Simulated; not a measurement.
# Cs2GeBr6, PBE with spin-orbit coupling: a self-consistent calculation at fixed positions

Program: an electronic-structure code (development build), plane waves with its own PAW datasets. The cell is a known structure type with other elements put in, then strained and with its atoms displaced. It was generated, and needn't be a real material.

## Input

Lengths are in Å, energies in eV and positions fractional. Keys for the starting density, mixing and convergence are left out.

```yaml
crystal:
  lattice:
    - [-0.001822, 5.316103, 5.319776]
    - [5.334597, -0.03031, 5.348264]
    - [5.325516, 5.33551, -0.021229]
  atoms:
    - { symbol: Cs, position: [0.269056, 0.23473, 0.24724] }
    - { symbol: Cs, position: [0.72524, 0.760648, 0.753912] }
    - { symbol: Ge, position: [0.020242, 0.988018, 0.009794] }
    - { symbol: Br, position: [0.785444, 0.228966, 0.211494] }
    - { symbol: Br, position: [0.251986, 0.771465, 0.228563] }
    - { symbol: Br, position: [0.227221, 0.778788, 0.763511] }
    - { symbol: Br, position: [0.772816, 0.230042, 0.765443] }
    - { symbol: Br, position: [0.221056, 0.229101, 0.759654] }
    - { symbol: Br, position: [0.753253, 0.7708, 0.234919] }
kpoints:
  mp_grid: { grid: [3, 3, 3], shift: [0.0, 0.0, 0.0] }
magnetization:
  noncollinear: true
  spin_orbit: true
scf:
  occupations: { method: fermi_dirac }
hamiltonian:
  pseudopotentials: { kind: paw_fr }
  xc: pbe
basis:
  ecutwfc: 420
```

## Result

- Free energy: -32356.0752 eV per cell, -3595.1195 eV per atom (its zero depends on the PAW datasets)
- Energy extrapolated to zero smearing: -32356.0729 eV per cell
- Valence electrons: 74
- k-points at the start of the run: 14
- Spin: spinor wavefunctions, with every site's spin moment under 0.01 μB

Electrons near each atom are the smooth valence density's integral over a sphere (radii in Å: Cs 1.40, Ge 1.40, Br 1.40). The spheres may overlap, only waves up to 11 Å⁻¹ are summed, and the values aren't ionic charges.

| Atom | Electrons |
|---|---|
| Cs 1 | 6.70 |
| Cs 2 | 6.69 |
| Ge 3 | 13.05 |
| Br 4 | 6.13 |
| Br 5 | 6.11 |
| Br 6 | 6.11 |
| Br 7 | 6.09 |
| Br 8 | 6.14 |
| Br 9 | 6.07 |

Long-wave Fourier components of the smooth valence density, as its integral over the cell times exp(-iG·r), in electrons:

| h k l | d, Å | Re | Im |
|---|---|---|---|
| 0 1 0 | 6.191 | 18.2 | 0.82 |
| 0 0 1 | 6.177 | 16.8 | -0.48 |
| 1 0 0 | 6.147 | 14.5 | -1.53 |
| 1 1 1 | 6.144 | 16.7 | -1.08 |
| 1 1 0 | 5.345 | 10.6 | -3.42 |
| 1 0 1 | 5.341 | 10.4 | -0.39 |
| 0 1 1 | 5.331 | 11.1 | -0.18 |
| 0 1 -1 | 3.796 | 11.4 | 1.12 |
| 1 -1 0 | 3.777 | 11.4 | -0.78 |
| 1 2 1 | 3.777 | 11.9 | -1.26 |
| 1 0 -1 | 3.772 | 11.7 | -0.89 |
| 1 1 2 | 3.769 | 11.4 | -1.09 |
| 2 1 1 | 3.760 | 11.1 | -2.61 |
| 1 2 0 | 3.232 | 9.49 | -0.19 |

This state isn't known to be the ground state.
